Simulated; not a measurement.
# Yb2Ce2Se6, a composed functional: a self-consistent calculation at fixed positions

Program: an electronic-structure code (development build), plane waves with its own PAW datasets. The cell is a slab in vacuum. It was generated, and needn't be a real material.

## Input

Lengths are in Å, energies in eV and positions fractional. Keys for the starting density, mixing and convergence are left out.

```yaml
crystal:
  lattice:
    - [11.078352, 0.0, 0.0]
    - [0.834149, 7.036929, 0.0]
    - [0.0, 0.0, 16.167185]
  atoms:
    - { symbol: Yb, position: [0.082336, 0.097786, 0.141431] }
    - { symbol: Yb, position: [0.502853, 0.020217, 0.038098] }
    - { symbol: Ce, position: [0.740778, 0.527526, 0.027752] }
    - { symbol: Ce, position: [0.249006, 0.537715, 0.023719] }
    - { symbol: Se, position: [0.818713, 0.271408, 0.158307] }
    - { symbol: Se, position: [0.315233, 0.873807, 0.091731] }
    - { symbol: Se, position: [0.96278, 0.760483, 0.079753] }
    - { symbol: Se, position: [0.474928, 0.361279, 0.114401] }
    - { symbol: Se, position: [0.164708, 0.408557, 0.221643] }
    - { symbol: Se, position: [0.651878, 0.827293, 0.139719] }
kpoints:
  mp_grid: { grid: [2, 3, 1], shift: [0.0, 0.0, 0.0] }
magnetization:
  spin_polarized: false
scf:
  occupations: { method: fermi_dirac }
  lower_state_search: "off"
hamiltonian:
  pseudopotentials: { kind: paw }
  xc: { exchange: { b88: 0.12, pbe: 0.88 }, correlation: lda }
basis:
  ecutwfc: 420
```

## Result

- Free energy: -74112.5790 eV per cell, -7411.2579 eV per atom (its zero depends on the PAW datasets)
- Energy extrapolated to zero smearing: -74112.0976 eV per cell
- Valence electrons: 168
- k-points at the start of the run: 4
- Spin: not polarised

Electrons near each atom are the smooth valence density's integral over a sphere (radii in Å: Yb 1.40, Ce 1.40, Se 1.40). The spheres may overlap, only waves up to 11 Å⁻¹ are summed, and the values aren't ionic charges.

| Atom | Electrons |
|---|---|
| Yb 1 | 21.91 |
| Yb 2 | 22.20 |
| Ce 3 | 9.27 |
| Ce 4 | 9.26 |
| Se 5 | 14.87 |
| Se 6 | 15.14 |
| Se 7 | 14.85 |
| Se 8 | 14.93 |
| Se 9 | 14.80 |
| Se 10 | 14.97 |

Long-wave Fourier components of the smooth valence density, as its integral over the cell times exp(-iG·r), in electrons:

| h k l | d, Å | Re | Im |
|---|---|---|---|
| 0 0 1 | 16.167 | 121 | -95.7 |
| 1 0 0 | 11.001 | -4.53 | -10.6 |
| 1 0 1 | 9.095 | -21.7 | -13.7 |
| 1 0 -1 | 9.095 | -6.81 | 5.86 |
| 0 0 2 | 8.084 | 27.6 | -115 |
| 0 1 0 | 7.037 | 15.0 | -6.87 |
| 1 0 2 | 6.514 | -29.8 | 2.31 |
| 1 0 -2 | 6.514 | -26.0 | 2.86 |
| 0 1 1 | 6.452 | 3.13 | -1.22 |
| 0 1 -1 | 6.452 | 32.0 | 12.4 |
| 1 1 0 | 6.273 | -15.8 | -6.15 |
| 1 1 1 | 5.848 | -18.6 | 2.10 |
| 1 1 -1 | 5.848 | -2.04 | -7.72 |
| 1 -1 0 | 5.635 | -5.10 | 2.60 |

This state isn't known to be the ground state.
